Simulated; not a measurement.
# S4Ba2Ti2, PBE with spin-orbit coupling: a self-consistent calculation at fixed positions

Program: an electronic-structure code (development build), plane waves with its own PAW datasets. The cell is a known structure type with other elements put in, at an estimated volume. It was generated, and needn't be a real material.

## Input

Lengths are in Å, energies in eV and positions fractional. Keys for the starting density, mixing and convergence are left out.

```yaml
crystal:
  lattice:
    - [4.45863465, 0.0, 0.0]
    - [0.0, 4.45863465, 0.0]
    - [0.0, 0.0, 8.95048331]
  atoms:
    - { symbol: S, position: [0.75, 0.25, 0.5] }
    - { symbol: S, position: [0.25, 0.75, 0.5] }
    - { symbol: S, position: [0.25, 0.25, 0.1528] }
    - { symbol: S, position: [0.75, 0.75, 0.8472] }
    - { symbol: Ba, position: [0.25, 0.25, 0.8048] }
    - { symbol: Ba, position: [0.75, 0.75, 0.1952] }
    - { symbol: Ti, position: [0.25, 0.25, 0.4135], spin: 1, spin_axis: [1.0, 0.0, 0.0] }
    - { symbol: Ti, position: [0.75, 0.75, 0.5865], spin: 1, spin_axis: [1.0, 0.0, 0.0] }
kpoints:
  mp_grid: { grid: [4, 4, 2], shift: [0.0, 0.0, 0.0] }
magnetization:
  noncollinear: true
  spin_orbit: true
scf:
  occupations: { method: fermi_dirac, width: 0.0179 }
hamiltonian:
  pseudopotentials: { kind: paw_fr }
  xc: pbe
basis:
  ecutwfc: 420
```

## Result

The moments were held by a constraint that the input above leaves out: spin_locking {"lock_directions": true}.

- Free energy: -20528.0865 eV per cell, -2566.0108 eV per atom (its zero depends on the PAW datasets)
- Energy extrapolated to zero smearing: -20528.0825 eV per cell
- Valence electrons: 68
- k-points at the start of the run: 18
- Spin: spinor wavefunctions
- Total spin moment of the cell: about (0.2, 0.0, 0.0) μB

Electrons near each atom are the smooth valence density's integral over a sphere (radii in Å: S 1.32, Ba 1.40, Ti 1.40). The spheres may overlap, only waves up to 11 Å⁻¹ are summed, and the values aren't ionic charges. The spin moments are the program's own, under a smooth weight round each atom that overlaps its neighbours', so an atom can show some of a neighbour's spin and they needn't add up to the total.

| Atom | Electrons | Spin moment (x, y, z), μB |
|---|---|---|
| S 1 | 5.70 | 0.01, 0.00, 0.00 |
| S 2 | 5.70 | 0.01, 0.00, 0.00 |
| S 3 | 5.41 | 0.00, 0.00, 0.00 |
| S 4 | 5.41 | 0.00, 0.00, 0.00 |
| Ba 5 | 7.40 | 0.00, 0.00, 0.00 |
| Ba 6 | 7.40 | 0.00, 0.00, 0.00 |
| Ti 7 | 11.37 | 0.04, 0.00, 0.00 |
| Ti 8 | 11.37 | 0.04, 0.00, 0.00 |

Long-wave Fourier components of the smooth valence density, as its integral over the cell times exp(-iG·r), in electrons:

| h k l | d, Å | Re | Im |
|---|---|---|---|
| 0 0 1 | 8.950 | -18.0 | 0.00 |
| 0 0 2 | 4.475 | 5.08 | 0.00 |
| 0 1 1 | 3.991 | -5.73 | 0.00 |
| 0 1 -1 | 3.991 | 5.73 | 0.00 |
| 1 0 1 | 3.991 | -5.73 | 0.00 |
| 1 0 -1 | 3.991 | 5.73 | 0.00 |
| 0 1 2 | 3.159 | 12.8 | 0.00 |
| 0 1 -2 | 3.159 | -12.8 | 0.00 |
| 1 0 2 | 3.159 | 12.8 | 0.00 |
| 1 0 -2 | 3.159 | -12.8 | 0.00 |
| 1 1 0 | 3.153 | -22.8 | 0.00 |
| 1 -1 0 | 3.153 | 22.8 | 0.00 |
| 0 0 3 | 2.983 | -15.3 | 0.00 |
| 1 1 1 | 2.974 | 1.89 | 0.00 |
